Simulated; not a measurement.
# VB, HSE06: a self-consistent calculation at fixed positions

Program: an electronic-structure code (development build), plane waves with its own PAW datasets. The cell is a known structure type with other elements put in, then strained and with its atoms displaced. It was generated, and needn't be a real material.

## Input

Lengths are in Å, energies in eV and positions fractional. Keys for the starting density, mixing and convergence are left out.

```yaml
crystal:
  lattice:
    - [-0.003396, 2.183935, 2.209792]
    - [2.138516, 0.009694, 2.196701]
    - [2.164891, 2.19722, -0.016681]
  atoms:
    - { symbol: V, position: [0.007319, 0.005104, 0.97824] }
    - { symbol: B, position: [0.495869, 0.495717, 0.514868] }
kpoints:
  mp_grid: { grid: [4, 4, 4], shift: [0, 0, 0] }
magnetization:
  spin_polarized: false
scf:
  occupations: { method: fermi_dirac, width: 0.0252 }
hamiltonian:
  pseudopotentials: { kind: paw }
  xc: hse06
basis:
  ecutwfc: 420
```

## Result

The hybrid ran on the mesh above. Its free energy and density were then corrected to a 7×7×7 mesh, by adding the change that a PBE run showed between the two meshes.

- Free energy: -3067.8531 eV per cell, -1533.9266 eV per atom (its zero depends on the PAW datasets)
- Valence electrons: 16
- k-points at the start of the run: 36
- Spin: not polarised

Electrons near each atom are the smooth valence density's integral over a sphere (radii in Å: V 1.40, B 1.15). The spheres may overlap, only waves up to 11 Å⁻¹ are summed, and the values aren't ionic charges.

| Atom | Electrons |
|---|---|
| V 1 | 12.60 |
| B 2 | 3.06 |

Long-wave Fourier components of the smooth valence density, as the integral over the cell of the density times exp(-iG·r), in electrons:

| h k l | d, Å | Re | Im |
|---|---|---|---|
| 0 0 1 | 2.543 | 6.12 | 1.11 |
| 1 0 0 | 2.522 | 6.13 | -0.36 |
| 1 1 1 | 2.517 | 6.12 | 0.47 |
| 0 1 0 | 2.502 | 6.10 | -0.26 |
| 1 1 0 | 2.211 | 6.97 | -0.45 |
| 1 0 1 | 2.186 | 6.84 | 0.51 |
| 0 1 1 | 2.153 | 6.65 | 0.58 |
| 0 1 -1 | 1.556 | 3.97 | -0.64 |
| 2 1 1 | 1.553 | 4.02 | 0.05 |
| 1 0 -1 | 1.553 | 3.94 | -0.69 |
| 1 1 2 | 1.542 | 3.87 | 0.73 |
| 1 2 1 | 1.532 | 3.91 | 0.10 |
| 1 -1 0 | 1.526 | 3.86 | -0.05 |
| 1 1 -1 | 1.336 | 2.95 | -0.64 |

This state isn't known to be the ground state.
